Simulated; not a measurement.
# Fe3Al, LDA: a self-consistent calculation at fixed positions

Program: an electronic-structure code (development build), plane waves with its own PAW datasets. The cell is a known structure type with other elements put in, then strained and with its atoms displaced. It was generated, and needn't be a real material.

## Input

Lengths are in Å, energies in eV and positions fractional. Keys for the starting density, mixing and convergence are left out.

```yaml
crystal:
  lattice:
    - [3.633556, 0.109702, -0.05184]
    - [0.109702, 3.575306, 0.034134]
    - [-0.05184, 0.034134, 3.601924]
  atoms:
    - { symbol: Fe, position: [0.98929, 0.459015, 0.507992], spin: 4.0 }
    - { symbol: Fe, position: [0.478722, 0.000845, 0.49051], spin: -4.0 }
    - { symbol: Fe, position: [0.498977, 0.494099, 0.994063], spin: -4.0 }
    - { symbol: Al, position: [0.01083, 0.01826, 0.992506] }
kpoints:
  mp_grid: { grid: [5, 5, 5], shift: [0.5, 0.5, 0.5] }
magnetization:
  spin_polarized: true
scf:
  occupations: { method: fermi_dirac }
hamiltonian:
  pseudopotentials: { kind: paw }
  xc: lda
basis:
  ecutwfc: 420
```

## Result

- Free energy: -13773.0710 eV per cell, -3443.2678 eV per atom (its zero depends on the PAW datasets)
- Energy extrapolated to zero smearing: -13773.0059 eV per cell
- Valence electrons: 51
- k-points at the start of the run: 63
- Spin: collinear
- Total spin moment of the cell: about -6.2 μB

Electrons near each atom are the smooth valence density's integral over a sphere (radii in Å: Fe 1.40, Al 1.40). The spheres may overlap, only waves up to 11 Å⁻¹ are summed, and the values aren't ionic charges. The spin moments are the program's own, from other spheres that don't overlap.

| Atom | Electrons | Spin moment, μB |
|---|---|---|
| Fe 1 | 16.10 | -2.01 |
| Fe 2 | 16.07 | -2.07 |
| Fe 3 | 16.04 | -2.10 |
| Al 4 | 2.78 | 0.05 |

Long-wave Fourier components of the smooth valence density, as its integral over the cell times exp(-iG·r), in electrons:

| h k l | d, Å | Re | Im |
|---|---|---|---|
| 1 0 0 | 3.627 | -11.5 | -1.00 |
| 0 0 1 | 3.600 | -11.6 | 0.41 |
| 0 1 0 | 3.570 | -11.2 | -3.89 |
| 1 1 0 | 2.626 | -9.61 | -4.36 |
| 1 0 -1 | 2.594 | -10.1 | -0.17 |
| 0 1 1 | 2.561 | -10.3 | 0.79 |
| 1 0 1 | 2.518 | -10.2 | 1.36 |
| 0 1 -1 | 2.510 | -10.5 | 3.74 |
| 1 -1 0 | 2.470 | -9.64 | 0.22 |
| 1 1 -1 | 2.128 | 25.9 | 3.93 |
| 1 1 1 | 2.115 | 25.9 | 4.76 |
| 1 -1 -1 | 2.070 | 25.7 | -1.11 |
| 1 -1 1 | 2.005 | 24.5 | -0.30 |
| 2 0 0 | 1.814 | 22.1 | 3.11 |

This state isn't known to be the ground state.
